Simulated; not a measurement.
# S2TbK, PBE: a self-consistent calculation at fixed positions

Program: an electronic-structure code (development build), plane waves with its own PAW datasets. The cell is a known structure type with other elements put in, then strained and with its atoms displaced. It was generated, and needn't be a real material.

## Input

Lengths are in Å, energies in eV and positions fractional. Keys for the starting density, mixing and convergence are left out.

```yaml
crystal:
  lattice:
    - [1.982213, 3.508859, -0.011241]
    - [-1.885404, 3.452966, -0.031902]
    - [0.006298, -2.367106, 7.50054]
  atoms:
    - { symbol: S, position: [0.185506, 0.249109, 0.714847] }
    - { symbol: S, position: [0.75457, 0.839865, 0.292889] }
    - { symbol: Tb, position: [0.569189, 0.498446, 0.495171] }
    - { symbol: K, position: [0.93017, 0.036906, 0.982354] }
kpoints:
  mp_grid: { grid: [5, 6, 3], shift: [0.0, 0.0, 0.0] }
magnetization:
  spin_polarized: false
scf:
  occupations: { method: fermi_dirac }
  lower_state_search: "off"
hamiltonian:
  pseudopotentials: { kind: paw }
  xc: pbe
basis:
  ecutwfc: 420
```

## Result

- Free energy: -13286.9857 eV per cell, -3321.7464 eV per atom (its zero depends on the PAW datasets)
- Energy extrapolated to zero smearing: -13286.5808 eV per cell
- Valence electrons: 40
- k-points at the start of the run: 46
- Spin: not polarised

Electrons near each atom are the smooth valence density's integral over a sphere (radii in Å: S 1.32, Tb 1.40, K 1.40). The spheres may overlap, only waves up to 11 Å⁻¹ are summed, and the values aren't ionic charges.

| Atom | Electrons |
|---|---|
| S 1 | 5.41 |
| S 2 | 5.40 |
| Tb 3 | 16.94 |
| K 4 | 7.88 |

Long-wave Fourier components of the smooth valence density, as its integral over the cell times exp(-iG·r), in electrons:

| h k l | d, Å | Re | Im |
|---|---|---|---|
| 0 0 1 | 7.485 | -11.9 | 0.43 |
| 0 0 2 | 3.743 | 12.7 | 2.45 |
| 1 1 -1 | 3.445 | -7.55 | 6.30 |
| 1 0 0 | 3.384 | -4.97 | 7.99 |
| 1 1 0 | 3.312 | 11.3 | -3.52 |
| 0 1 0 | 3.296 | -5.33 | -1.91 |
| 1 0 -1 | 3.270 | 10.2 | -5.14 |
| 0 1 -1 | 3.215 | 11.5 | -0.52 |
| 1 1 -2 | 2.974 | 20.6 | -5.69 |
| 1 0 1 | 2.926 | 19.2 | -1.13 |
| 0 1 1 | 2.851 | 19.9 | -1.43 |
| 1 1 1 | 2.734 | -2.52 | 5.24 |
| 1 0 -2 | 2.717 | -3.77 | 6.45 |
| 0 1 -2 | 2.700 | -5.66 | -1.68 |

This state isn't known to be the ground state.
